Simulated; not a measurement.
# O8Te2Ni2, RPBE +U: a self-consistent calculation at fixed positions

Program: an electronic-structure code (development build), plane waves with its own PAW datasets. The cell is a known structure type with other elements put in, then strained and with its atoms displaced. It was generated, and needn't be a real material.

## Input

Lengths are in Å, energies in eV and positions fractional. Keys for the starting density, mixing and convergence are left out.

```yaml
crystal:
  lattice:
    - [2.901372, 4.247253, 0.003892]
    - [2.962283, -4.287931, -0.001333]
    - [-0.003007, -0.0041, -6.826528]
  symmetry: { detect: false, time_reversal: true }
  atoms:
    - { symbol: O, position: [0.731438, 0.772408, 0.747209] }
    - { symbol: O, position: [0.285647, 0.235435, 0.251111] }
    - { symbol: O, position: [0.746635, 0.708341, 0.26233] }
    - { symbol: O, position: [0.225953, 0.270026, 0.756171] }
    - { symbol: O, position: [0.2672, 0.74523, 0.973132] }
    - { symbol: O, position: [0.747369, 0.22452, 0.469979] }
    - { symbol: O, position: [0.759829, 0.245033, 0.011682] }
    - { symbol: O, position: [0.256991, 0.777534, 0.521098] }
    - { symbol: Te, position: [0.328336, 0.628227, 0.75113] }
    - { symbol: Te, position: [0.641091, 0.330669, 0.266732] }
    - { symbol: Ni, position: [0.008758, 0.995182, 0.020645], spin: 2.0 }
    - { symbol: Ni, position: [0.974333, 0.997605, 0.498991], spin: 2.0 }
kpoints:
  mp_grid: { grid: [4, 4, 3], shift: [0.5, 0.0, 0.0] }
magnetization:
  spin_polarized: true
scf:
  occupations: { method: fermi_dirac }
  lower_state_search: standard
hamiltonian:
  pseudopotentials: { kind: paw }
  xc: rpbe
  hubbard:
    projectors: all-electron-ortho-atomic
    sites: [{ species: Ni, l: d, u_eff: 6.94 }]
basis:
  ecutwfc: 420
```

## Result

- Free energy: -30204.8989 eV per cell, -2517.0749 eV per atom (its zero depends on the PAW datasets)
- Energy extrapolated to zero smearing: -30204.8989 eV per cell
- Valence electrons: 116
- k-points at the start of the run: 24
- Spin: collinear
- Total spin moment of the cell: about 0.0 μB

Electrons near each atom are the smooth valence density's integral over a sphere (radii in Å: O 0.95, Te 1.40, Ni 1.38). The spheres may overlap, only waves up to 11 Å⁻¹ are summed, and the values aren't ionic charges. The spin moments are the program's own, from other spheres that don't overlap.

| Atom | Electrons | Spin moment, μB |
|---|---|---|
| O 1 | 5.66 | -0.01 |
| O 2 | 5.86 | 0.00 |
| O 3 | 5.72 | -0.01 |
| O 4 | 5.79 | 0.00 |
| O 5 | 5.83 | 0.01 |
| O 6 | 5.94 | -0.01 |
| O 7 | 5.60 | 0.02 |
| O 8 | 5.69 | -0.01 |
| Te 9 | 15.71 | 0.00 |
| Te 10 | 15.98 | 0.00 |
| Ni 11 | 16.80 | 1.78 |
| Ni 12 | 17.05 | -1.73 |

Long-wave Fourier components of the smooth valence density, as its integral over the cell times exp(-iG·r), in electrons:

| h k l | d, Å | Re | Im |
|---|---|---|---|
| 0 0 1 | 6.827 | -1.75 | -1.90 |
| 0 1 0 | 4.865 | 17.8 | -1.23 |
| 1 0 0 | 4.801 | 15.8 | 0.60 |
| 1 -1 0 | 4.267 | 21.5 | 2.39 |
| 0 1 -1 | 3.962 | 19.2 | 3.93 |
| 0 1 1 | 3.962 | -21.8 | -2.89 |
| 1 0 -1 | 3.930 | -20.1 | -5.62 |
| 1 0 1 | 3.925 | 21.8 | -3.70 |
| 1 -1 -1 | 3.620 | 24.8 | 0.46 |
| 1 -1 1 | 3.616 | -24.9 | -2.48 |
| 0 0 2 | 3.413 | 7.10 | 1.18 |
| 1 1 0 | 2.932 | 43.5 | 4.71 |
| 0 1 -2 | 2.794 | 35.5 | 6.27 |
| 0 1 2 | 2.794 | 39.6 | -2.44 |

This state isn't known to be the ground state.
